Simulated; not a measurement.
# S8Ba4Cd4, PBE: a self-consistent calculation at fixed positions

Program: an electronic-structure code (development build), plane waves with its own PAW datasets. The cell is a slab in vacuum. It was generated, and needn't be a real material.

## Input

Lengths are in Å, energies in eV and positions fractional. Keys for the starting density, mixing and convergence are left out.

```yaml
crystal:
  lattice:
    - [13.639601, 0.0, 0.0]
    - [0.039794, 7.144134, 0.0]
    - [0.0, 0.0, 15.403542]
  atoms:
    - { symbol: S, position: [0.275628, 0.414859, 0.066414] }
    - { symbol: S, position: [0.76083, 0.112571, 0.188808] }
    - { symbol: S, position: [0.242056, 0.906881, 0.067816] }
    - { symbol: S, position: [0.755073, 0.632595, 0.197911] }
    - { symbol: Ba, position: [0.35596, 0.143904, 0.198792] }
    - { symbol: Ba, position: [0.860704, 0.393932, 0.054346] }
    - { symbol: Ba, position: [0.132348, 0.64446, 0.204305] }
    - { symbol: Ba, position: [0.648728, 0.889323, 0.06157] }
    - { symbol: S, position: [0.027036, 0.274685, 0.201053] }
    - { symbol: S, position: [0.528596, 0.273803, 0.064171] }
    - { symbol: S, position: [0.469891, 0.739646, 0.200378] }
    - { symbol: S, position: [0.98228, 0.767927, 0.065331] }
    - { symbol: Cd, position: [0.100357, 0.122194, 0.063213] }
    - { symbol: Cd, position: [0.616442, 0.393973, 0.192163] }
    - { symbol: Cd, position: [0.382238, 0.649235, 0.060026] }
    - { symbol: Cd, position: [0.880112, 0.910819, 0.21487] }
kpoints:
  mp_grid: { grid: [2, 3, 1], shift: [0.5, 0.5, 0.0] }
magnetization:
  spin_polarized: false
scf:
  occupations: { method: fermi_dirac }
  lower_state_search: "off"
hamiltonian:
  pseudopotentials: { kind: paw }
  xc: pbe
basis:
  ecutwfc: 420
```

## Result

- Free energy: -64043.9258 eV per cell, -4002.7454 eV per atom (its zero depends on the PAW datasets)
- Energy extrapolated to zero smearing: -64043.9159 eV per cell
- Valence electrons: 168
- k-points at the start of the run: 3
- Spin: not polarised

Electrons near each atom are the smooth valence density's integral over a sphere (radii in Å: S 1.32, Ba 1.40, Cd 1.40). The spheres may overlap, only waves up to 11 Å⁻¹ are summed, and the values aren't ionic charges.

| Atom | Electrons |
|---|---|
| S 1 | 5.37 |
| S 2 | 5.44 |
| S 3 | 5.29 |
| S 4 | 5.26 |
| Ba 5 | 7.34 |
| Ba 6 | 7.33 |
| Ba 7 | 7.35 |
| Ba 8 | 7.35 |
| S 9 | 5.19 |
| S 10 | 5.20 |
| S 11 | 5.16 |
| S 12 | 5.15 |
| Cd 13 | 18.62 |
| Cd 14 | 18.64 |
| Cd 15 | 18.84 |
| Cd 16 | 18.78 |

Long-wave Fourier components of the smooth valence density, as its integral over the cell times exp(-iG·r), in electrons:

| h k l | d, Å | Re | Im |
|---|---|---|---|
| 0 0 1 | 15.403 | 100 | -109 |
| 1 0 0 | 13.639 | 1.96 | 1.74 |
| 1 0 1 | 10.211 | 12.1 | -14.0 |
| 1 0 -1 | 10.211 | -13.7 | -10.2 |
| 0 0 2 | 7.702 | -7.77 | -96.5 |
| 0 1 0 | 7.144 | 2.22 | 1.47 |
| 2 0 0 | 6.820 | 3.49 | 2.59 |
| 1 0 2 | 6.706 | -4.46 | -28.8 |
| 1 0 -2 | 6.706 | 0.06 | -33.0 |
| 0 1 1 | 6.481 | 0.52 | -1.82 |
| 0 1 -1 | 6.481 | -0.55 | 2.23 |
| 1 1 0 | 6.343 | 31.7 | -2.19 |
| 1 -1 0 | 6.314 | 25.8 | 4.35 |
| 2 0 1 | 6.236 | 4.45 | -1.74 |

This state isn't known to be the ground state.
